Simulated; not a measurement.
# O6Ti2Co2, PBEsol: a self-consistent calculation at fixed positions

Program: an electronic-structure code (development build), plane waves with its own PAW datasets. The cell is a known structure type with other elements put in, at an estimated volume. It was generated, and needn't be a real material.

## Input

Lengths are in Å, energies in eV and positions fractional. Keys for the starting density, mixing and convergence are left out.

```yaml
crystal:
  lattice:
    - [2.34933516, -1.66465133, -4.22805853]
    - [0.0, 2.87930678, -4.22805853]
    - [3.21968232, 1.66465133, 4.22805853]
  atoms:
    - { symbol: O, position: [0.555, 0.96, 0.75] }
    - { symbol: O, position: [0.235, 0.555, 0.75] }
    - { symbol: O, position: [0.96, 0.235, 0.75] }
    - { symbol: O, position: [0.445, 0.04, 0.25] }
    - { symbol: O, position: [0.765, 0.445, 0.25] }
    - { symbol: O, position: [0.04, 0.765, 0.25] }
    - { symbol: Ti, position: [0.142, 0.142, 0.426] }
    - { symbol: Ti, position: [0.858, 0.858, 0.574] }
    - { symbol: Co, position: [0.358, 0.358, 0.074] }
    - { symbol: Co, position: [0.642, 0.642, 0.926] }
kpoints:
  mp_grid: { grid: [4, 4, 4], shift: [0.0, 0.0, 0.5] }
magnetization:
  spin_polarized: false
scf:
  occupations: { method: fermi_dirac }
  lower_state_search: "off"
hamiltonian:
  pseudopotentials: { kind: paw }
  xc: pbesol
basis:
  ecutwfc: 420
```

## Result

- Free energy: -18502.7637 eV per cell, -1850.2764 eV per atom (its zero depends on the PAW datasets)
- Energy extrapolated to zero smearing: -18502.5971 eV per cell
- Valence electrons: 94
- k-points at the start of the run: 12
- Spin: not polarised

Electrons near each atom are the smooth valence density's integral over a sphere (radii in Å: O 0.95, Ti 1.40, Co 1.39). The spheres may overlap, only waves up to 11 Å⁻¹ are summed, and the values aren't ionic charges.

| Atom | Electrons |
|---|---|
| O 1 | 5.65 |
| O 2 | 5.65 |
| O 3 | 5.65 |
| O 4 | 5.65 |
| O 5 | 5.65 |
| O 6 | 5.65 |
| Ti 7 | 11.60 |
| Ti 8 | 11.60 |
| Co 9 | 16.62 |
| Co 10 | 16.62 |

Long-wave Fourier components of the smooth valence density, as its integral over the cell times exp(-iG·r), in electrons:

| h k l | d, Å | Re | Im |
|---|---|---|---|
| 0 0 1 | 4.721 | 9.56 | 0.00 |
| 0 1 0 | 4.228 | -5.50 | 0.00 |
| 1 0 0 | 4.228 | -5.50 | 0.00 |
| 1 1 -1 | 4.228 | -5.50 | 0.00 |
| 0 1 -1 | 3.756 | -13.4 | 0.00 |
| 1 0 -1 | 3.756 | -13.4 | 0.00 |
| 1 1 0 | 3.756 | -13.4 | 0.00 |
| 0 1 1 | 2.766 | -30.6 | 0.00 |
| 1 0 1 | 2.766 | -30.6 | 0.00 |
| 1 1 -2 | 2.766 | -30.6 | 0.00 |
| 2 1 -1 | 2.558 | 24.3 | 0.00 |
| 1 2 -1 | 2.558 | 24.3 | 0.00 |
| 1 -1 0 | 2.558 | 24.3 | 0.00 |
| 0 1 -2 | 2.387 | 1.62 | 0.00 |

This state isn't known to be the ground state.
